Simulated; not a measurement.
# Sc10Sn6, a composed functional: a self-consistent calculation at fixed positions

Program: an electronic-structure code (development build), plane waves with its own PAW datasets. The cell is a known structure type with other elements put in, at an estimated volume, with no exact symmetry. It was generated, and needn't be a real material.

## Input

Lengths are in Å, energies in eV and positions fractional. Keys for the starting density, mixing and convergence are left out.

```yaml
crystal:
  lattice:
    - [8.4096811, 0.10906564, 0.02213341]
    - [-4.1103869, 7.02733347, 0.04241035]
    - [0.01605084, 0.04477997, 6.10246121]
  atoms:
    - { symbol: Sc, position: [0.20277, 0.981009, 0.2593] }
    - { symbol: Sc, position: [0.212099, 0.239776, 0.768416] }
    - { symbol: Sc, position: [0.971034, 0.24031, 0.253549] }
    - { symbol: Sc, position: [0.815453, 0.039925, 0.787418] }
    - { symbol: Sc, position: [0.775771, 0.741624, 0.285462] }
    - { symbol: Sc, position: [0.044182, 0.797039, 0.766877] }
    - { symbol: Sc, position: [0.324485, 0.675692, 0.974118] }
    - { symbol: Sc, position: [0.636947, 0.348743, 0.522934] }
    - { symbol: Sc, position: [0.655096, 0.318546, 0.944128] }
    - { symbol: Sc, position: [0.305152, 0.661338, 0.521592] }
    - { symbol: Sn, position: [0.632532, 0.018689, 0.243298] }
    - { symbol: Sn, position: [0.554091, 0.567327, 0.699499] }
    - { symbol: Sn, position: [0.00709, 0.596756, 0.254361] }
    - { symbol: Sn, position: [0.444104, 0.040451, 0.723283] }
    - { symbol: Sn, position: [0.341025, 0.372082, 0.26834] }
    - { symbol: Sn, position: [0.015954, 0.399276, 0.658493] }
kpoints:
  mp_grid: { grid: [3, 3, 3], shift: [0.5, 0.0, 0.0] }
magnetization:
  spin_polarized: false
scf:
  occupations: { method: fermi_dirac }
  lower_state_search: "off"
hamiltonian:
  pseudopotentials: { kind: paw }
  xc: { exchange: r2scan, correlation: pbesol }
basis:
  ecutwfc: 500
```

## Result

- Free energy: -57730.9242 eV per cell, -3608.1828 eV per atom (its zero depends on the PAW datasets)
- Energy extrapolated to zero smearing: -57730.7742 eV per cell
- Valence electrons: 194
- k-points at the start of the run: 14
- Spin: not polarised

Electrons near each atom are the smooth valence density's integral over a sphere (radii in Å: Sc 1.40, Sn 1.40). The spheres may overlap, only waves up to 11 Å⁻¹ are summed, and the values aren't ionic charges.

| Atom | Electrons |
|---|---|
| Sc 1 | 9.44 |
| Sc 2 | 9.58 |
| Sc 3 | 9.72 |
| Sc 4 | 9.46 |
| Sc 5 | 9.40 |
| Sc 6 | 9.36 |
| Sc 7 | 9.50 |
| Sc 8 | 9.90 |
| Sc 9 | 9.66 |
| Sc 10 | 9.83 |
| Sn 11 | 12.50 |
| Sn 12 | 12.63 |
| Sn 13 | 12.65 |
| Sn 14 | 12.67 |
| Sn 15 | 12.50 |
| Sn 16 | 12.77 |

Long-wave Fourier components of the smooth valence density, as the integral over the cell of the density times exp(-iG·r), in electrons:

| h k l | d, Å | Re | Im |
|---|---|---|---|
| 1 0 0 | 7.314 | -3.79 | -6.87 |
| 1 -1 0 | 7.147 | -12.7 | 3.58 |
| 0 1 0 | 7.080 | -12.5 | -10.3 |
| 0 0 1 | 6.102 | -12.7 | 4.60 |
| 1 0 1 | 4.713 | 3.62 | -9.45 |
| 1 0 -1 | 4.658 | -2.69 | 12.1 |
| 0 1 1 | 4.656 | 17.5 | -0.65 |
| 1 -1 -1 | 4.648 | -2.72 | 0.96 |
| 1 -1 1 | 4.633 | 0.18 | -0.19 |
| 0 1 -1 | 4.589 | 6.16 | 2.33 |
| 2 -1 0 | 4.204 | -5.09 | 2.28 |
| 1 1 0 | 4.162 | 2.25 | 11.5 |
| 1 -2 0 | 4.070 | -14.2 | -0.09 |
| 2 0 0 | 3.657 | 3.66 | -8.06 |

This state isn't known to be the ground state.
